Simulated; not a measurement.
# S6Tl4Sn2, r2SCAN: a self-consistent calculation at fixed positions

Program: an electronic-structure code (development build), plane waves with its own PAW datasets. The cell is a crystal's, with a point defect. It was generated, and needn't be a real material. It carries a charge of -2 e.

## Input

Lengths are in Å, energies in eV and positions fractional. Keys for the starting density, mixing and convergence are left out.

```yaml
crystal:
  lattice:
    - [0.034063, 3.664178, 0.144135]
    - [11.620451, -1.729754, -0.235893]
    - [0.630124, -0.272178, -7.140953]
  atoms:
    - { symbol: S, position: [0.142875, 0.173951, 0.976587] }
    - { symbol: S, position: [0.925207, 0.836182, 0.978542] }
    - { symbol: Tl, position: [0.543762, 0.016418, 0.715845] }
    - { symbol: Tl, position: [0.497225, 0.995995, 0.239783] }
    - { symbol: S, position: [0.270648, 0.672618, 0.769649] }
    - { symbol: Tl, position: [0.707431, 0.340113, 0.221573] }
    - { symbol: Sn, position: [0.171615, 0.311099, 0.689032] }
    - { symbol: Sn, position: [0.832631, 0.704796, 0.260137] }
    - { symbol: Tl, position: [0.08621, 0.184919, 0.445045] }
    - { symbol: S, position: [0.869494, 0.817131, 0.522841] }
    - { symbol: S, position: [0.674975, 0.420271, 0.714477] }
    - { symbol: S, position: [0.281091, 0.589802, 0.266596] }
kpoints:
  mp_grid: { grid: [5, 2, 3], shift: [0.0, 0.0, 0.0] }
magnetization:
  spin_polarized: false
scf:
  occupations: { method: fermi_dirac }
  lower_state_search: "off"
hamiltonian:
  pseudopotentials: { kind: paw }
  xc: r2scan
total_charge: -2
basis:
  ecutwfc: 500
```

## Result

- Free energy: -63327.1415 eV per cell, -5277.2618 eV per atom (its zero depends on the PAW datasets)
- Energy extrapolated to zero smearing: -63327.0271 eV per cell
- Valence electrons: 118
- k-points at the start of the run: 16
- Spin: not polarised

Electrons near each atom are the smooth valence density's integral over a sphere (radii in Å: S 1.32, Tl 1.40, Sn 1.40). The spheres may overlap, only waves up to 11 Å⁻¹ are summed, and the values aren't ionic charges.

| Atom | Electrons |
|---|---|
| S 1 | 5.34 |
| S 2 | 5.28 |
| Tl 3 | 11.26 |
| Tl 4 | 11.27 |
| S 5 | 5.00 |
| Tl 6 | 11.33 |
| Sn 7 | 12.92 |
| Sn 8 | 12.62 |
| Tl 9 | 11.70 |
| S 10 | 5.26 |
| S 11 | 5.68 |
| S 12 | 5.61 |

Long-wave Fourier components of the smooth valence density, as the integral over the cell of the density times exp(-iG·r), in electrons:

| h k l | d, Å | Re | Im |
|---|---|---|---|
| 0 1 0 | 11.575 | 9.62 | -11.9 |
| 0 0 1 | 7.115 | -11.6 | -8.73 |
| 0 1 1 | 6.361 | 9.57 | 9.37 |
| 0 1 -1 | 5.800 | -11.2 | 5.94 |
| 0 2 0 | 5.788 | -15.5 | 1.57 |
| 0 2 1 | 4.735 | -3.21 | 7.25 |
| 0 2 -1 | 4.279 | 12.5 | -2.01 |
| 0 3 0 | 3.858 | 26.2 | -3.28 |
| 1 0 0 | 3.625 | 2.63 | 3.15 |
| 1 -1 0 | 3.596 | 2.68 | 0.26 |
| 0 0 2 | 3.557 | -32.0 | -6.27 |
| 0 3 1 | 3.549 | 1.12 | -4.83 |
| 0 1 2 | 3.503 | 1.80 | 0.57 |
| 1 -1 -1 | 3.337 | 7.73 | -9.22 |

This state isn't known to be the ground state.
